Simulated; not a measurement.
# O4Gd2La2, r2SCAN +U: a self-consistent calculation at fixed positions

Program: an electronic-structure code (development build), plane waves with its own PAW datasets. The cell is a known structure type with other elements put in, at an estimated volume. It was generated, and needn't be a real material.

## Input

Lengths are in Å, energies in eV and positions fractional. Keys for the starting density, mixing and convergence are left out.

```yaml
crystal:
  lattice:
    - [0.0, 4.873902, 0.0]
    - [4.873902, 0.0, 0.0]
    - [2.436951, 2.436951, -5.500146]
  atoms:
    - { symbol: O, position: [0.219, 0.219, 0.562], spin: 0.0 }
    - { symbol: O, position: [0.969, 0.469, 0.062], spin: 0.0 }
    - { symbol: O, position: [0.531, 0.031, 0.938], spin: 0.0 }
    - { symbol: O, position: [0.781, 0.781, 0.438], spin: 0.0 }
    - { symbol: Gd, position: [0.0, 0.0, 0.0], spin: -7.0 }
    - { symbol: Gd, position: [0.75, 0.25, 0.5], spin: 7.0 }
    - { symbol: La, position: [0.5, 0.5, 0.0], spin: 0.0 }
    - { symbol: La, position: [0.25, 0.75, 0.5], spin: 0.0 }
kpoints:
  mp_grid: { grid: [4, 4, 3], shift: [0.0, 0.0, 0.5] }
magnetization:
  spin_polarized: true
scf:
  occupations: { method: methfessel_paxton, width: 0.0665 }
hamiltonian:
  pseudopotentials: { kind: paw }
  xc: r2scan
  hubbard:
    projectors: all-electron-ortho-atomic
    sites: [{ species: Gd, l: f, u_eff: 4.42 }]
    double_counting: amf
basis:
  ecutwfc: 500
```

## Result

- Free energy: -33514.0335 eV per cell, -4189.2542 eV per atom (its zero depends on the PAW datasets)
- Energy extrapolated to zero smearing: -33514.0335 eV per cell
- Valence electrons: 82
- k-points at the start of the run: 26 (the crystal's symmetry wasn't imposed)
- Spin: collinear
- Total spin moment of the cell: about 0.0 μB

Electrons near each atom are the smooth valence density's integral over a sphere (radii in Å: O 0.95, Gd 1.40, La 1.40). The spheres may overlap, only waves up to 11 Å⁻¹ are summed, and the values aren't ionic charges. The spin moments are the program's own, from other spheres that don't overlap.

| Atom | Electrons | Spin moment, μB |
|---|---|---|
| O 1 | 5.70 | 0.00 |
| O 2 | 5.70 | 0.00 |
| O 3 | 5.70 | 0.00 |
| O 4 | 5.70 | 0.00 |
| Gd 5 | 15.82 | -0.96 |
| Gd 6 | 15.82 | 0.96 |
| La 7 | 8.41 | 0.00 |
| La 8 | 8.41 | 0.00 |

Long-wave Fourier components of the smooth valence density, as its integral over the cell times exp(-iG·r), in electrons:

| h k l | d, Å | Re | Im |
|---|---|---|---|
| 0 1 0 | 4.456 | 8.92 | -8.92 |
| 0 1 1 | 4.456 | 8.92 | 8.92 |
| 1 0 0 | 4.456 | 8.93 | 8.93 |
| 1 0 1 | 4.456 | 8.91 | -8.91 |
| 0 1 2 | 2.930 | 1.38 | -1.38 |
| 0 1 -1 | 2.930 | 1.38 | 1.38 |
| 1 0 2 | 2.930 | 1.38 | 1.38 |
| 1 0 -1 | 2.930 | 1.38 | -1.38 |
| 1 1 0 | 2.920 | 11.6 | 0.00 |
| 1 1 2 | 2.920 | 11.6 | 0.00 |
| 1 -1 1 | 2.920 | 11.6 | 0.00 |
| 1 -1 -1 | 2.920 | 11.6 | 0.00 |
| 0 0 2 | 2.750 | 38.5 | 0.00 |
| 0 2 1 | 2.437 | 37.5 | 0.00 |

This state isn't known to be the ground state.
